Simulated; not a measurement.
# La2S2O2Cd2, r2SCAN: a self-consistent calculation at fixed positions

Program: an electronic-structure code (development build), plane waves with its own PAW datasets. The cell is a known structure type with other elements put in, at an estimated volume. It was generated, and needn't be a real material.

## Input

Lengths are in Å, energies in eV and positions fractional. Keys for the starting density, mixing and convergence are left out.

```yaml
crystal:
  lattice:
    - [4.187719, 0.0, 0.0]
    - [0.0, 4.187719, 0.0]
    - [0.0, 0.0, 9.332014]
  atoms:
    - { symbol: La, position: [0.25, 0.25, 0.13612] }
    - { symbol: La, position: [0.75, 0.75, 0.86388] }
    - { symbol: S, position: [0.25, 0.25, 0.69432] }
    - { symbol: S, position: [0.75, 0.75, 0.30568] }
    - { symbol: O, position: [0.75, 0.25, 0.0] }
    - { symbol: O, position: [0.25, 0.75, 0.0] }
    - { symbol: Cd, position: [0.75, 0.25, 0.5] }
    - { symbol: Cd, position: [0.25, 0.75, 0.5] }
kpoints:
  mp_grid: { grid: [4, 4, 2], shift: [0.0, 0.0, 0.0] }
magnetization:
  spin_polarized: false
scf:
  occupations: { method: methfessel_paxton, width: 0.0494 }
  lower_state_search: "off"
hamiltonian:
  pseudopotentials: { kind: paw }
  xc: r2scan
basis:
  ecutwfc: 500
```

## Result

- Free energy: -32025.4376 eV per cell, -4003.1797 eV per atom (its zero depends on the PAW datasets)
- Energy extrapolated to zero smearing: -32025.4370 eV per cell
- Valence electrons: 86
- k-points at the start of the run: 12
- Spin: not polarised

Electrons near each atom are the smooth valence density's integral over a sphere (radii in Å: La 1.40, S 1.32, O 0.95, Cd 1.40). The spheres may overlap, only waves up to 11 Å⁻¹ are summed, and the values aren't ionic charges.

| Atom | Electrons |
|---|---|
| La 1 | 8.14 |
| La 2 | 8.14 |
| S 3 | 5.32 |
| S 4 | 5.32 |
| O 5 | 5.69 |
| O 6 | 5.69 |
| Cd 7 | 18.74 |
| Cd 8 | 18.74 |

Long-wave Fourier components of the smooth valence density, as its integral over the cell times exp(-iG·r), in electrons:

| h k l | d, Å | Re | Im |
|---|---|---|---|
| 0 0 1 | 9.332 | -17.3 | 0.00 |
| 0 0 2 | 4.666 | 35.8 | 0.00 |
| 0 1 1 | 3.821 | -1.44 | 0.00 |
| 0 1 -1 | 3.821 | 1.44 | 0.00 |
| 1 0 1 | 3.821 | -1.44 | 0.00 |
| 1 0 -1 | 3.821 | 1.44 | 0.00 |
| 0 1 2 | 3.117 | -12.1 | 0.00 |
| 0 1 -2 | 3.117 | 12.1 | 0.00 |
| 1 0 2 | 3.117 | -12.1 | 0.00 |
| 1 0 -2 | 3.117 | 12.1 | 0.00 |
| 0 0 3 | 3.111 | -20.5 | 0.00 |
| 1 1 0 | 2.961 | 22.7 | 0.00 |
| 1 -1 0 | 2.961 | -22.7 | 0.00 |
| 1 1 1 | 2.822 | -20.0 | 0.00 |

This state isn't known to be the ground state.
